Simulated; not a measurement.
# NbNi3, r2SCAN: a self-consistent calculation at fixed positions

Program: an electronic-structure code (development build), plane waves with its own PAW datasets. The cell matches entry 1521755 of the Crystallography Open Database, at 0.972 times its volume per atom.

## Input

Lengths are in Å, energies in eV and positions fractional. Keys for the starting density, mixing and convergence are left out.

```yaml
crystal:
  lattice:
    - [0.0, 3.585969, 0.0]
    - [3.585969, 0.0, 0.0]
    - [1.792984, 1.792984, -3.67017]
  atoms:
    - { symbol: Nb, position: [0.0, 0.0, 0.0] }
    - { symbol: Ni, position: [0.5, 0.5, 0.0] }
    - { symbol: Ni, position: [0.75, 0.25, 0.5] }
    - { symbol: Ni, position: [0.25, 0.75, 0.5] }
kpoints:
  mp_grid: { grid: [6, 6, 5], shift: [0.0, 0.0, 0.0] }
magnetization:
  spin_polarized: false
scf:
  occupations: { method: fermi_dirac, width: 0.0696 }
  lower_state_search: "off"
hamiltonian:
  pseudopotentials: { kind: paw }
  xc: r2scan
basis:
  ecutwfc: 500
```

## Result

- Free energy: -22100.5871 eV per cell, -5525.1468 eV per atom (its zero depends on the PAW datasets)
- Energy extrapolated to zero smearing: -22100.5713 eV per cell
- Valence electrons: 67
- k-points at the start of the run: 55
- Spin: not polarised

Electrons near each atom are the smooth valence density's integral over a sphere (radii in Å: Nb 1.40, Ni 1.38). The spheres may overlap, only waves up to 11 Å⁻¹ are summed, and the values aren't ionic charges.

| Atom | Electrons |
|---|---|
| Nb 1 | 11.67 |
| Ni 2 | 18.16 |
| Ni 3 | 18.12 |
| Ni 4 | 18.12 |

Long-wave Fourier components of the smooth valence density, as the integral over the cell of the density times exp(-iG·r), in electrons:

| h k l | d, Å | Re | Im |
|---|---|---|---|
| 0 0 1 | 3.670 | -6.63 | 0.00 |
| 0 1 0 | 3.222 | -6.82 | 0.00 |
| 0 1 1 | 3.222 | -6.82 | 0.00 |
| 1 0 0 | 3.222 | -6.82 | 0.00 |
| 1 0 1 | 3.222 | -6.82 | 0.00 |
| 1 1 1 | 2.536 | -6.99 | 0.00 |
| 1 -1 0 | 2.536 | -7.00 | 0.00 |
| 1 1 0 | 2.086 | 36.4 | 0.00 |
| 1 1 2 | 2.086 | 36.4 | 0.00 |
| 1 -1 1 | 2.086 | 36.4 | 0.00 |
| 1 -1 -1 | 2.086 | 36.4 | 0.00 |
| 0 1 2 | 2.021 | -6.80 | 0.00 |
| 0 1 -1 | 2.021 | -6.80 | 0.00 |
| 1 0 2 | 2.021 | -6.80 | 0.00 |

This state isn't known to be the ground state. Spin polarisation was switched off, and a magnetic state may lie much lower.
